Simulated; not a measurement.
# Ag4Ga4O8, a composed functional: a self-consistent calculation at fixed positions

Program: an electronic-structure code (development build), plane waves with its own PAW datasets. The cell matches entry 1562113 of the Crystallography Open Database, at 1.004 times its volume per atom.

## Input

Lengths are in Å, energies in eV and positions fractional. Keys for the starting density, mixing and convergence are left out.

```yaml
crystal:
  lattice:
    - [5.568201, 0.0, 0.0]
    - [0.0, 7.15578, 0.0]
    - [0.0, 0.0, 5.475093]
  atoms:
    - { symbol: Ag, position: [0.4498, 0.1246, 0.4947] }
    - { symbol: Ag, position: [0.5502, 0.8754, 0.9947] }
    - { symbol: Ag, position: [0.0502, 0.6246, 0.9947] }
    - { symbol: Ag, position: [0.9498, 0.3754, 0.4947] }
    - { symbol: Ga, position: [0.0615, 0.1242, 0.996] }
    - { symbol: Ga, position: [0.9385, 0.8758, 0.496] }
    - { symbol: Ga, position: [0.4385, 0.6242, 0.496] }
    - { symbol: Ga, position: [0.5615, 0.3758, 0.996] }
    - { symbol: O, position: [0.3782, 0.1733, 0.9261] }
    - { symbol: O, position: [0.6218, 0.8267, 0.4261] }
    - { symbol: O, position: [0.1218, 0.6733, 0.4261] }
    - { symbol: O, position: [0.8782, 0.3267, 0.9261] }
    - { symbol: O, position: [0.0423, 0.0833, 0.3317] }
    - { symbol: O, position: [0.9577, 0.9167, 0.8317] }
    - { symbol: O, position: [0.4577, 0.5833, 0.8317] }
    - { symbol: O, position: [0.5423, 0.4167, 0.3317] }
kpoints:
  mp_grid: { grid: [3, 3, 4], shift: [0.0, 0.0, 0.0] }
magnetization:
  spin_polarized: false
scf:
  occupations: { method: fermi_dirac, width: 0.0442 }
  lower_state_search: "off"
hamiltonian:
  pseudopotentials: { kind: paw }
  xc: { exchange: pbe, correlation: lyp }
basis:
  ecutwfc: 420
```

## Result

- Free energy: -50027.3611 eV per cell, -3126.7101 eV per atom (its zero depends on the PAW datasets)
- Energy extrapolated to zero smearing: -50027.3606 eV per cell
- Valence electrons: 176
- k-points at the start of the run: 12
- Spin: not polarised

Electrons near each atom are the smooth valence density's integral over a sphere (radii in Å: Ag 1.40, Ga 1.40, O 0.95). The spheres may overlap, only waves up to 11 Å⁻¹ are summed, and the values aren't ionic charges.

| Atom | Electrons |
|---|---|
| Ag 1 | 17.92 |
| Ag 2 | 17.92 |
| Ag 3 | 17.92 |
| Ag 4 | 17.92 |
| Ga 5 | 13.40 |
| Ga 6 | 13.40 |
| Ga 7 | 13.40 |
| Ga 8 | 13.40 |
| O 9 | 5.75 |
| O 10 | 5.75 |
| O 11 | 5.75 |
| O 12 | 5.75 |
| O 13 | 5.73 |
| O 14 | 5.73 |
| O 15 | 5.73 |
| O 16 | 5.73 |

Long-wave Fourier components of the smooth valence density, as its integral over the cell times exp(-iG·r), in electrons:

| h k l | d, Å | Re | Im |
|---|---|---|---|
| 1 1 0 | 4.394 | -3.34 | 0.00 |
| 1 -1 0 | 4.394 | -3.34 | 0.00 |
| 0 1 1 | 4.348 | -1.54 | 2.37 |
| 0 1 -1 | 4.348 | 1.54 | 2.37 |
| 0 2 0 | 3.578 | -0.70 | 0.00 |
| 1 1 1 | 3.427 | -1.26 | -1.53 |
| 1 1 -1 | 3.427 | 1.26 | -1.53 |
| 1 -1 1 | 3.427 | -1.26 | -1.53 |
| 1 -1 -1 | 3.427 | 1.26 | -1.53 |
| 1 2 0 | 3.010 | -43.8 | 0.00 |
| 1 -2 0 | 3.010 | 43.8 | 0.00 |
| 2 0 0 | 2.784 | 78.9 | 0.00 |
| 0 0 2 | 2.737 | 82.8 | 33.0 |
| 1 2 1 | 2.638 | -14.1 | -59.2 |

This state isn't known to be the ground state.
